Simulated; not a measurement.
# K2Sb2Mn2, PBE with spin-orbit coupling: a self-consistent calculation at fixed positions

Program: an electronic-structure code (development build), plane waves with its own PAW datasets. The cell is strained, with displaced atoms. It was generated, and needn't be a real material.

## Input

Lengths are in Å, energies in eV and positions fractional. Keys for the starting density, mixing and convergence are left out.

```yaml
crystal:
  lattice:
    - [4.631311, -0.033193, 0.020996]
    - [-0.033193, 4.70417, -0.000931]
    - [0.036835, -0.001633, 7.934664]
  atoms:
    - { symbol: K, position: [0.991312, 0.503151, 0.650847] }
    - { symbol: K, position: [0.48245, 0.999544, 0.343159] }
    - { symbol: Sb, position: [0.997431, 0.499102, 0.202461] }
    - { symbol: Sb, position: [0.509557, 0.002995, 0.805102] }
    - { symbol: Mn, position: [0.999889, 0.995221, 0.982063] }
    - { symbol: Mn, position: [0.489224, 0.49331, 0.001292] }
kpoints:
  mp_grid: { grid: [4, 4, 3], shift: [0.0, 0.0, 0.5] }
magnetization:
  noncollinear: true
  spin_orbit: true
scf:
  occupations: { method: fermi_dirac }
hamiltonian:
  pseudopotentials: { kind: paw_fr }
  xc: pbe
basis:
  ecutwfc: 420
```

## Result

- Free energy: -23845.4831 eV per cell, -3974.2472 eV per atom (its zero depends on the PAW datasets)
- Energy extrapolated to zero smearing: -23845.2851 eV per cell
- Valence electrons: 78
- k-points at the start of the run: 26
- Spin: spinor wavefunctions, with every site's spin moment under 0.01 μB

Electrons near each atom are the smooth valence density's integral over a sphere (radii in Å: K 1.40, Sb 1.40, Mn 1.40). The spheres may overlap, only waves up to 11 Å⁻¹ are summed, and the values aren't ionic charges.

| Atom | Electrons |
|---|---|
| K 1 | 7.86 |
| K 2 | 7.86 |
| Sb 3 | 13.12 |
| Sb 4 | 13.18 |
| Mn 5 | 14.10 |
| Mn 6 | 14.08 |

Long-wave Fourier components of the smooth valence density, as its integral over the cell times exp(-iG·r), in electrons:

| h k l | d, Å | Re | Im |
|---|---|---|---|
| 0 0 1 | 7.934 | 27.9 | 1.09 |
| 0 1 0 | 4.704 | 0.00 | -0.29 |
| 1 0 0 | 4.631 | 0.09 | -0.33 |
| 0 1 -1 | 4.047 | 0.62 | -12.3 |
| 0 1 1 | 4.046 | 0.62 | 11.6 |
| 1 0 1 | 4.016 | -2.05 | -9.37 |
| 1 0 -1 | 3.984 | 0.56 | 8.60 |
| 0 0 2 | 3.967 | 1.70 | 3.14 |
| 1 -1 0 | 3.324 | -8.26 | -0.74 |
| 1 1 0 | 3.277 | -8.16 | 1.29 |
| 1 -1 1 | 3.073 | 20.6 | 1.93 |
| 1 -1 -1 | 3.058 | 21.7 | -0.74 |
| 1 1 1 | 3.035 | 19.7 | 3.41 |
| 0 1 -2 | 3.033 | -0.20 | -22.7 |

A later search on this cell and these settings reached a state 539 meV per atom lower, so the state above isn't the ground state.
